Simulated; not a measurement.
# I2Sb2Se4Zn2, r2SCAN: a self-consistent calculation at fixed positions

Program: an electronic-structure code (development build), plane waves with its own PAW datasets. The cell is a known structure type with other elements put in, then strained and with its atoms displaced. It was generated, and needn't be a real material.

## Input

Lengths are in Å, energies in eV and positions fractional. Keys for the starting density, mixing and convergence are left out.

```yaml
crystal:
  lattice:
    - [0.01694, 3.963968, -0.016325]
    - [6.605582, -1.954033, -0.069333]
    - [0.340002, 0.041804, -10.214113]
  atoms:
    - { symbol: I, position: [0.370458, 0.729356, 0.929627] }
    - { symbol: I, position: [0.626876, 0.292653, 0.055464] }
    - { symbol: Sb, position: [0.305547, 0.572488, 0.309103] }
    - { symbol: Sb, position: [0.761212, 0.422268, 0.682207] }
    - { symbol: Se, position: [0.066183, 0.081685, 0.747772] }
    - { symbol: Se, position: [0.924073, 0.855077, 0.241177] }
    - { symbol: Se, position: [0.310517, 0.717326, 0.544823] }
    - { symbol: Se, position: [0.66821, 0.302867, 0.468603] }
    - { symbol: Zn, position: [0.023749, 0.00986, 0.4834] }
    - { symbol: Zn, position: [0.980172, 0.012997, 0.024182] }
kpoints:
  mp_grid: { grid: [5, 3, 2], shift: [0.5, 0.0, 0.0] }
magnetization:
  spin_polarized: false
scf:
  occupations: { method: fermi_dirac }
  lower_state_search: "off"
hamiltonian:
  pseudopotentials: { kind: paw }
  xc: r2scan
basis:
  ecutwfc: 500
```

## Result

- Free energy: -56621.1022 eV per cell, -5662.1102 eV per atom (its zero depends on the PAW datasets)
- Energy extrapolated to zero smearing: -56621.1008 eV per cell
- Valence electrons: 152
- k-points at the start of the run: 16
- Spin: not polarised

Electrons near each atom are the smooth valence density's integral over a sphere (radii in Å: I 1.40, Sb 1.40, Se 1.40, Zn 1.40). The spheres may overlap, only waves up to 11 Å⁻¹ are summed, and the values aren't ionic charges.

| Atom | Electrons |
|---|---|
| I 1 | 15.10 |
| I 2 | 15.13 |
| Sb 3 | 12.87 |
| Sb 4 | 12.96 |
| Se 5 | 14.83 |
| Se 6 | 15.04 |
| Se 7 | 15.03 |
| Se 8 | 15.17 |
| Zn 9 | 10.89 |
| Zn 10 | 11.08 |

Long-wave Fourier components of the smooth valence density, as its integral over the cell times exp(-iG·r), in electrons:

| h k l | d, Å | Re | Im |
|---|---|---|---|
| 0 0 1 | 10.209 | -10.4 | -0.47 |
| 0 1 0 | 6.608 | 6.59 | 3.31 |
| 0 1 1 | 5.665 | 21.8 | 2.65 |
| 0 1 -1 | 5.437 | -0.17 | -1.37 |
| 0 0 2 | 5.105 | 19.6 | -4.00 |
| 0 1 2 | 4.130 | -9.01 | -7.95 |
| 0 1 -2 | 3.954 | 15.3 | -6.17 |
| 1 0 0 | 3.805 | 10.6 | 0.23 |
| 1 -1 0 | 3.788 | 3.18 | -4.86 |
| 1 0 1 | 3.590 | 0.76 | 3.83 |
| 1 -1 -1 | 3.558 | 8.05 | 10.8 |
| 1 -1 1 | 3.546 | 8.11 | -3.91 |
| 1 0 -1 | 3.542 | -7.50 | 1.71 |
| 0 0 3 | 3.403 | 6.71 | -1.99 |

This state isn't known to be the ground state.
